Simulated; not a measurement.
# URu3, r2SCAN: a self-consistent calculation at fixed positions

Program: an electronic-structure code (development build), plane waves with its own PAW datasets. The cell matches entry 1527902 of the Crystallography Open Database, at 1.035 times its volume per atom.

## Input

Lengths are in Å, energies in eV and positions fractional. Keys for the starting density, mixing and convergence are left out.

```yaml
crystal:
  lattice:
    - [4.02230538, 0.0, 0.0]
    - [0.0, 4.02230538, 0.0]
    - [0.0, 0.0, 4.02230538]
  atoms:
    - { symbol: U, position: [0.0, 0.0, 0.0] }
    - { symbol: Ru, position: [0.0, 0.5, 0.5] }
    - { symbol: Ru, position: [0.5, 0.0, 0.5] }
    - { symbol: Ru, position: [0.5, 0.5, 0.0] }
kpoints:
  mp_grid: { grid: [5, 5, 5], shift: [0.5, 0.5, 0.5] }
magnetization:
  spin_polarized: true
scf:
  occupations: { method: fermi_dirac }
hamiltonian:
  pseudopotentials: { kind: paw }
  xc: r2scan
basis:
  ecutwfc: 500
```

## Result

- Free energy: -31772.5227 eV per cell, -7943.1307 eV per atom (its zero depends on the PAW datasets)
- Energy extrapolated to zero smearing: -31772.4651 eV per cell
- Valence electrons: 62
- k-points at the start of the run: 10
- Spin: collinear, with every site's spin moment under 0.01 μB

Electrons near each atom are the smooth valence density's integral over a sphere (radii in Å: U 1.40, Ru 1.40). The spheres may overlap, only waves up to 11 Å⁻¹ are summed, and the values aren't ionic charges.

| Atom | Electrons |
|---|---|
| U 1 | 11.19 |
| Ru 2 | 15.31 |
| Ru 3 | 15.31 |
| Ru 4 | 15.31 |

Long-wave Fourier components of the smooth valence density, as the integral over the cell of the density times exp(-iG·r), in electrons:

| h k l | d, Å | Re | Im |
|---|---|---|---|
| 0 0 1 | 4.022 | -3.88 | 0.00 |
| 0 1 0 | 4.022 | -3.88 | 0.00 |
| 1 0 0 | 4.022 | -3.88 | 0.00 |
| 0 1 1 | 2.844 | -4.31 | 0.00 |
| 0 1 -1 | 2.844 | -4.31 | 0.00 |
| 1 0 1 | 2.844 | -4.31 | 0.00 |
| 1 0 -1 | 2.844 | -4.31 | 0.00 |
| 1 1 0 | 2.844 | -4.31 | 0.00 |
| 1 -1 0 | 2.844 | -4.31 | 0.00 |
| 1 1 1 | 2.322 | 24.6 | 0.00 |
| 1 1 -1 | 2.322 | 24.6 | 0.00 |
| 1 -1 1 | 2.322 | 24.6 | 0.00 |
| 1 -1 -1 | 2.322 | 24.6 | 0.00 |
| 0 0 2 | 2.011 | 19.3 | 0.00 |

This state isn't known to be the ground state. An open f shell has many self-consistent states, and a run often ends in a higher one.
